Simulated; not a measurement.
# S6B2La2, a composed functional: a self-consistent calculation at fixed positions

Program: an electronic-structure code (development build), plane waves with its own PAW datasets. The cell is a known structure type with other elements put in, at an estimated volume. It was generated, and needn't be a real material.

## Input

Lengths are in Å, energies in eV and positions fractional. Keys for the starting density, mixing and convergence are left out.

```yaml
crystal:
  lattice:
    - [7.487287, 0.0, 0.0]
    - [0.0, 5.996435, 0.0]
    - [-1.516683, 0.0, 4.698544]
  atoms:
    - { symbol: S, position: [0.38, 0.25, 0.319] }
    - { symbol: S, position: [0.62, 0.75, 0.681] }
    - { symbol: B, position: [0.257, 0.25, 0.002] }
    - { symbol: B, position: [0.743, 0.75, 0.998] }
    - { symbol: La, position: [0.776, 0.25, 0.62] }
    - { symbol: La, position: [0.224, 0.75, 0.38] }
    - { symbol: S, position: [0.174, 0.02, 0.839] }
    - { symbol: S, position: [0.826, 0.52, 0.161] }
    - { symbol: S, position: [0.826, 0.98, 0.161] }
    - { symbol: S, position: [0.174, 0.48, 0.839] }
kpoints:
  mp_grid: { grid: [3, 3, 4], shift: [0.0, 0.5, 0.0] }
magnetization:
  spin_polarized: false
scf:
  occupations: { method: fermi_dirac }
  lower_state_search: "off"
hamiltonian:
  pseudopotentials: { kind: paw }
  xc: { exchange: { b88: 0.78, rpbe: 0.22 }, correlation: pbe }
basis:
  ecutwfc: 420
```

## Result

- Free energy: -18296.4537 eV per cell, -1829.6454 eV per atom (its zero depends on the PAW datasets)
- Energy extrapolated to zero smearing: -18296.4535 eV per cell
- Valence electrons: 64
- k-points at the start of the run: 14
- Spin: not polarised

Electrons near each atom are the smooth valence density's integral over a sphere (radii in Å: S 1.32, B 1.15, La 1.40). The spheres may overlap, only waves up to 11 Å⁻¹ are summed, and the values aren't ionic charges.

| Atom | Electrons |
|---|---|
| S 1 | 5.86 |
| S 2 | 5.86 |
| B 3 | 4.51 |
| B 4 | 4.51 |
| La 5 | 8.12 |
| La 6 | 8.12 |
| S 7 | 5.81 |
| S 8 | 5.81 |
| S 9 | 5.81 |
| S 10 | 5.81 |

Long-wave Fourier components of the smooth valence density, as its integral over the cell times exp(-iG·r), in electrons:

| h k l | d, Å | Re | Im |
|---|---|---|---|
| 1 0 0 | 7.125 | 4.64 | 0.00 |
| 0 0 1 | 4.699 | -0.09 | 0.00 |
| 1 0 -1 | 4.630 | 6.59 | 0.00 |
| 1 1 0 | 4.588 | 1.23 | 0.00 |
| 1 -1 0 | 4.588 | -1.23 | 0.00 |
| 0 1 1 | 3.698 | 2.30 | 0.00 |
| 0 1 -1 | 3.698 | -2.30 | 0.00 |
| 1 1 -1 | 3.665 | -16.5 | 0.00 |
| 1 -1 -1 | 3.665 | 16.5 | 0.00 |
| 2 0 0 | 3.563 | -20.7 | 0.00 |
| 1 0 1 | 3.464 | 3.13 | 0.00 |
| 2 0 -1 | 3.383 | -13.3 | 0.00 |
| 2 1 0 | 3.063 | 7.34 | 0.00 |
| 2 -1 0 | 3.063 | -7.34 | 0.00 |

This state isn't known to be the ground state.
